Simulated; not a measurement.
# SbO2La2, PBE: a self-consistent calculation at fixed positions

Program: an electronic-structure code (development build), plane waves with its own PAW datasets. The cell is a known structure type with other elements put in, at an estimated volume. It was generated, and needn't be a real material.

## Input

Lengths are in Å, energies in eV and positions fractional. Keys for the starting density, mixing and convergence are left out.

```yaml
crystal:
  lattice:
    - [0.0, 4.037182, 0.0]
    - [4.037182, 0.0, 0.0]
    - [2.018591, 2.018591, -6.891486]
  atoms:
    - { symbol: Sb, position: [0.0, 0.0, 0.0] }
    - { symbol: O, position: [0.25, 0.75, 0.5] }
    - { symbol: O, position: [0.75, 0.25, 0.5] }
    - { symbol: La, position: [0.344, 0.344, 0.312] }
    - { symbol: La, position: [0.656, 0.656, 0.688] }
kpoints:
  mp_grid: { grid: [5, 5, 3], shift: [0.5, 0.5, 0.0] }
magnetization:
  spin_polarized: false
scf:
  occupations: { method: fermi_dirac }
  lower_state_search: "off"
hamiltonian:
  pseudopotentials: { kind: paw }
  xc: pbe
basis:
  ecutwfc: 420
```

## Result

- Free energy: -20127.8775 eV per cell, -4025.5755 eV per atom (its zero depends on the PAW datasets)
- Energy extrapolated to zero smearing: -20127.8342 eV per cell
- Valence electrons: 49
- k-points at the start of the run: 24
- Spin: not polarised

Electrons near each atom are the smooth valence density's integral over a sphere (radii in Å: Sb 1.40, O 0.95, La 1.40). The spheres may overlap, only waves up to 11 Å⁻¹ are summed, and the values aren't ionic charges.

| Atom | Electrons |
|---|---|
| Sb 1 | 13.10 |
| O 2 | 5.69 |
| O 3 | 5.69 |
| La 4 | 8.25 |
| La 5 | 8.25 |

Long-wave Fourier components of the smooth valence density, as its integral over the cell times exp(-iG·r), in electrons:

| h k l | d, Å | Re | Im |
|---|---|---|---|
| 0 0 1 | 6.891 | -4.86 | 0.00 |
| 0 1 0 | 3.874 | 4.37 | 0.00 |
| 0 1 1 | 3.874 | 4.37 | 0.00 |
| 1 0 0 | 3.874 | 4.37 | 0.00 |
| 1 0 1 | 3.874 | 4.37 | 0.00 |
| 0 0 2 | 3.446 | 12.6 | 0.00 |
| 0 1 2 | 3.033 | 17.0 | 0.00 |
| 0 1 -1 | 3.033 | 17.0 | 0.00 |
| 1 0 2 | 3.033 | 17.0 | 0.00 |
| 1 0 -1 | 3.033 | 17.0 | 0.00 |
| 1 1 1 | 2.855 | 7.10 | 0.00 |
| 1 -1 0 | 2.855 | 7.10 | 0.00 |
| 1 1 0 | 2.637 | 13.7 | 0.00 |
| 1 1 2 | 2.637 | 13.7 | 0.00 |

This state isn't known to be the ground state.
